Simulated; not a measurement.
# Cs2TeBr6, a composed functional: a self-consistent calculation at fixed positions

Program: an electronic-structure code (development build), plane waves with its own PAW datasets. The cell is strained, with displaced atoms. It was generated, and needn't be a real material.

## Input

Lengths are in Å, energies in eV and positions fractional. Keys for the starting density, mixing and convergence are left out.

```yaml
crystal:
  lattice:
    - [0.056213, 5.427117, 5.442133]
    - [5.526827, -0.037889, 5.536235]
    - [5.601077, 5.595469, -0.112139]
  atoms:
    - { symbol: Cs, position: [0.257004, 0.235599, 0.268277] }
    - { symbol: Cs, position: [0.735923, 0.714499, 0.750585] }
    - { symbol: Te, position: [0.992246, 0.00389, 0.968473] }
    - { symbol: Br, position: [0.758201, 0.216848, 0.257308] }
    - { symbol: Br, position: [0.247703, 0.761407, 0.241351] }
    - { symbol: Br, position: [0.226266, 0.772257, 0.777568] }
    - { symbol: Br, position: [0.756425, 0.258607, 0.738846] }
    - { symbol: Br, position: [0.218031, 0.258871, 0.75486] }
    - { symbol: Br, position: [0.760624, 0.761397, 0.230481] }
kpoints:
  mp_grid: { grid: [3, 3, 3], shift: [0.0, 0.5, 0.5] }
magnetization:
  spin_polarized: false
scf:
  occupations: { method: fermi_dirac, width: 0.1333 }
  lower_state_search: "off"
hamiltonian:
  pseudopotentials: { kind: paw }
  xc: { exchange: { rpbe: 0.88, pbe: 0.12 }, correlation: pbe }
basis:
  ecutwfc: 420
```

## Result

- Free energy: -35087.2491 eV per cell, -3898.5832 eV per atom (its zero depends on the PAW datasets)
- Energy extrapolated to zero smearing: -35087.2488 eV per cell
- Valence electrons: 76
- k-points at the start of the run: 14
- Spin: not polarised

Electrons near each atom are the smooth valence density's integral over a sphere (radii in Å: Cs 1.40, Te 1.40, Br 1.40). The spheres may overlap, only waves up to 11 Å⁻¹ are summed, and the values aren't ionic charges.

| Atom | Electrons |
|---|---|
| Cs 1 | 6.69 |
| Cs 2 | 6.70 |
| Te 3 | 14.01 |
| Br 4 | 6.08 |
| Br 5 | 6.04 |
| Br 6 | 6.24 |
| Br 7 | 6.11 |
| Br 8 | 6.09 |
| Br 9 | 6.09 |

Long-wave Fourier components of the smooth valence density, as the integral over the cell of the density times exp(-iG·r), in electrons:

| h k l | d, Å | Re | Im |
|---|---|---|---|
| 0 0 1 | 6.530 | 14.3 | 2.40 |
| 0 1 0 | 6.414 | 15.0 | -0.50 |
| 1 1 1 | 6.356 | 18.3 | 2.97 |
| 1 0 0 | 6.270 | 15.7 | 0.85 |
| 1 1 0 | 5.542 | 11.8 | -1.85 |
| 0 1 1 | 5.535 | 11.9 | 1.65 |
| 1 0 1 | 5.526 | 11.1 | 3.70 |
| 0 1 -1 | 3.988 | 11.4 | 2.75 |
| 1 1 2 | 3.957 | 10.8 | 6.65 |
| 1 0 -1 | 3.921 | 12.0 | -3.03 |
| 1 2 1 | 3.911 | 11.3 | 4.01 |
| 1 -1 0 | 3.865 | 11.7 | 0.14 |
| 2 1 1 | 3.842 | 11.0 | 3.66 |
| 1 0 2 | 3.391 | 10.7 | 4.16 |

This state isn't known to be the ground state.
